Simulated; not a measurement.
# K2Sn2As2, r2SCAN: a self-consistent calculation at fixed positions

Program: an electronic-structure code (development build), plane waves with its own PAW datasets. The cell is a slab in vacuum. It was generated, and needn't be a real material.

## Input

Lengths are in Å, energies in eV and positions fractional. Keys for the starting density, mixing and convergence are left out.

```yaml
crystal:
  lattice:
    - [12.668573, 0.0, 0.0]
    - [0.063828, -4.103502, 0.0]
    - [0.0, 0.0, 14.079866]
  atoms:
    - { symbol: K, position: [0.990422, 0.581338, 0.049098] }
    - { symbol: K, position: [0.502725, 0.091142, 0.126582] }
    - { symbol: Sn, position: [0.28406, 0.595704, 0.210457] }
    - { symbol: Sn, position: [0.782938, 0.58538, 0.211764] }
    - { symbol: As, position: [0.674403, 0.589424, 0.042783] }
    - { symbol: As, position: [0.175549, 0.085445, 0.125212] }
kpoints:
  mp_grid: { grid: [2, 5, 1], shift: [0.5, 0.0, 0.0] }
magnetization:
  spin_polarized: false
scf:
  occupations: { method: fermi_dirac }
  lower_state_search: "off"
hamiltonian:
  pseudopotentials: { kind: paw }
  xc: r2scan
basis:
  ecutwfc: 500
```

## Result

- Free energy: -24890.1473 eV per cell, -4148.3579 eV per atom (its zero depends on the PAW datasets)
- Energy extrapolated to zero smearing: -24890.1097 eV per cell
- Valence electrons: 76
- k-points at the start of the run: 5
- Spin: not polarised

Electrons near each atom are the smooth valence density's integral over a sphere (radii in Å: K 1.40, Sn 1.40, As 1.40). The spheres may overlap, only waves up to 11 Å⁻¹ are summed, and the values aren't ionic charges.

| Atom | Electrons |
|---|---|
| K 1 | 7.81 |
| K 2 | 7.83 |
| Sn 3 | 12.10 |
| Sn 4 | 12.02 |
| As 5 | 13.76 |
| As 6 | 13.92 |

Long-wave Fourier components of the smooth valence density, as the integral over the cell of the density times exp(-iG·r), in electrons:

| h k l | d, Å | Re | Im |
|---|---|---|---|
| 0 0 1 | 14.080 | 45.4 | -49.5 |
| 1 0 0 | 12.667 | -0.26 | 0.65 |
| 1 0 1 | 9.417 | -5.30 | 4.25 |
| 1 0 -1 | 9.417 | 5.58 | 3.29 |
| 0 0 2 | 7.040 | -3.86 | -45.0 |
| 2 0 0 | 6.333 | -23.4 | -11.6 |
| 1 0 2 | 6.154 | -4.82 | 10.9 |
| 1 0 -2 | 6.154 | 6.58 | 10.5 |
| 2 0 1 | 5.776 | -7.61 | 5.76 |
| 2 0 -1 | 5.776 | -5.48 | -36.3 |
| 2 0 2 | 4.708 | 5.20 | -6.12 |
| 2 0 -2 | 4.708 | 27.5 | -26.0 |
| 0 0 3 | 4.693 | -15.6 | -12.0 |
| 1 0 3 | 4.401 | 1.51 | 15.0 |

This state isn't known to be the ground state.
